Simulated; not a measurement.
# Pr2O2I2, PBE: a self-consistent calculation at fixed positions

Program: an electronic-structure code (development build), plane waves with its own PAW datasets. The cell is strained, with displaced atoms. It was generated, and needn't be a real material.

## Input

Lengths are in Å, energies in eV and positions fractional. Keys for the starting density, mixing and convergence are left out.

```yaml
crystal:
  lattice:
    - [4.132142, 0.119795, -0.055805]
    - [0.119795, 4.09427, -0.054225]
    - [-0.12513, -0.121589, 9.017865]
  atoms:
    - { symbol: Pr, position: [0.993431, 0.518709, 0.140457] }
    - { symbol: Pr, position: [0.536159, 0.951574, 0.855229] }
    - { symbol: O, position: [0.039942, 0.959693, 0.991983] }
    - { symbol: O, position: [0.55483, 0.478699, 0.000655] }
    - { symbol: I, position: [0.979075, 0.513925, 0.685801] }
    - { symbol: I, position: [0.451387, 0.923266, 0.359982] }
kpoints:
  mp_grid: { grid: [4, 5, 2], shift: [0.5, 0.0, 0.5] }
magnetization:
  spin_polarized: true
scf:
  occupations: { method: fermi_dirac, width: 0.081 }
hamiltonian:
  pseudopotentials: { kind: paw }
  xc: pbe
basis:
  ecutwfc: 420
```

## Result

- Free energy: -30039.9067 eV per cell, -5006.6511 eV per atom (its zero depends on the PAW datasets)
- Energy extrapolated to zero smearing: -30039.7819 eV per cell
- Valence electrons: 72
- k-points at the start of the run: 20
- Spin: collinear
- Total spin moment of the cell: about 4.0 μB

Electrons near each atom are the smooth valence density's integral over a sphere (radii in Å: Pr 1.40, O 0.95, I 1.40). The spheres may overlap, only waves up to 11 Å⁻¹ are summed, and the values aren't ionic charges. The spin moments are the program's own, from other spheres that don't overlap.

| Atom | Electrons | Spin moment, μB |
|---|---|---|
| Pr 1 | 10.46 | 1.86 |
| Pr 2 | 10.46 | 1.90 |
| O 3 | 5.65 | -0.05 |
| O 4 | 5.67 | -0.05 |
| I 5 | 15.20 | -0.02 |
| I 6 | 15.13 | -0.02 |

Long-wave Fourier components of the smooth valence density, as its integral over the cell times exp(-iG·r), in electrons:

| h k l | d, Å | Re | Im |
|---|---|---|---|
| 0 0 1 | 9.013 | 9.80 | 2.84 |
| 0 0 2 | 4.507 | -4.53 | 3.91 |
| 1 0 0 | 4.126 | 0.83 | 0.45 |
| 0 1 0 | 4.088 | -1.83 | 10.9 |
| 1 0 -1 | 3.789 | 8.37 | -5.46 |
| 0 1 -1 | 3.759 | -4.73 | 6.40 |
| 1 0 1 | 3.715 | -2.24 | 12.1 |
| 0 1 1 | 3.688 | -0.32 | -9.25 |
| 1 0 -2 | 3.084 | -7.97 | 27.7 |
| 0 1 -2 | 3.067 | 10.2 | -29.6 |
| 0 0 3 | 3.004 | 17.2 | -8.26 |
| 1 0 2 | 3.004 | -1.68 | -27.5 |
| 1 1 0 | 2.991 | -19.4 | -8.54 |
| 0 1 2 | 2.990 | -0.16 | 25.6 |

This state isn't known to be the ground state. An open f shell has many self-consistent states, and a run often ends in a higher one.
